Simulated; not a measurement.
# GaKF6RhNa, r2SCAN: a self-consistent calculation at fixed positions

Program: an electronic-structure code (development build), plane waves with its own PAW datasets. The cell is a crystal's, with a point defect. It was generated, and needn't be a real material.

## Input

Lengths are in Å, energies in eV and positions fractional. Keys for the starting density, mixing and convergence are left out.

```yaml
crystal:
  lattice:
    - [-0.014178, 4.08634, 4.065037]
    - [4.163727, 0.00153, 4.049329]
    - [4.082325, 3.989231, 0.082931]
  atoms:
    - { symbol: Ga, position: [0.230339, 0.275719, 0.259914] }
    - { symbol: K, position: [0.747696, 0.757409, 0.733255] }
    - { symbol: F, position: [0.746748, 0.224517, 0.245238] }
    - { symbol: F, position: [0.206382, 0.773463, 0.255441] }
    - { symbol: F, position: [0.217992, 0.787969, 0.789195] }
    - { symbol: F, position: [0.767099, 0.200537, 0.760789] }
    - { symbol: F, position: [0.263569, 0.241991, 0.739146] }
    - { symbol: F, position: [0.788332, 0.743736, 0.250604] }
    - { symbol: Rh, position: [0.958663, 0.024456, 0.003524] }
    - { symbol: Na, position: [0.461538, 0.511998, 0.510608] }
kpoints:
  mp_grid: { grid: [4, 4, 4], shift: [0.0, 0.5, 0.5] }
magnetization:
  spin_polarized: false
scf:
  occupations: { method: fermi_dirac }
  lower_state_search: "off"
hamiltonian:
  pseudopotentials: { kind: paw }
  xc: r2scan
total_charge: 1
basis:
  ecutwfc: 500
```

## Result

- Free energy: -18104.5416 eV per cell, -1810.4542 eV per atom (its zero depends on the PAW datasets)
- Energy extrapolated to zero smearing: -18104.4358 eV per cell
- Valence electrons: 89
- k-points at the start of the run: 32
- Spin: not polarised

Electrons near each atom are the smooth valence density's integral over a sphere (radii in Å: Ga 1.40, K 1.40, F 0.96, Rh 1.40, Na 1.40). The spheres may overlap, only waves up to 11 Å⁻¹ are summed, and the values aren't ionic charges.

| Atom | Electrons |
|---|---|
| Ga 1 | 11.31 |
| K 2 | 7.81 |
| F 3 | 6.76 |
| F 4 | 6.71 |
| F 5 | 6.74 |
| F 6 | 6.80 |
| F 7 | 6.70 |
| F 8 | 6.76 |
| Rh 9 | 17.36 |
| Na 10 | 8.83 |

Long-wave Fourier components of the smooth valence density, as its integral over the cell times exp(-iG·r), in electrons:

| h k l | d, Å | Re | Im |
|---|---|---|---|
| 1 0 0 | 4.737 | 11.3 | -2.23 |
| 1 1 1 | 4.716 | 11.7 | 3.85 |
| 0 1 0 | 4.710 | 9.75 | -5.11 |
| 0 0 1 | 4.587 | 5.81 | -3.94 |
| 0 1 1 | 4.129 | 16.4 | 1.65 |
| 1 0 1 | 4.035 | 15.4 | 0.91 |
| 1 1 0 | 4.014 | 15.4 | 7.49 |
| 1 -1 0 | 2.921 | 19.5 | 5.15 |
| 1 2 1 | 2.903 | 20.0 | 0.51 |
| 2 1 1 | 2.882 | 19.3 | 7.56 |
| 1 0 -1 | 2.854 | 19.1 | 7.18 |
| 1 1 2 | 2.852 | 20.0 | 0.49 |
| 0 1 -1 | 2.811 | 19.4 | -3.71 |
| 0 2 1 | 2.500 | 5.12 | 3.33 |

This state isn't known to be the ground state.
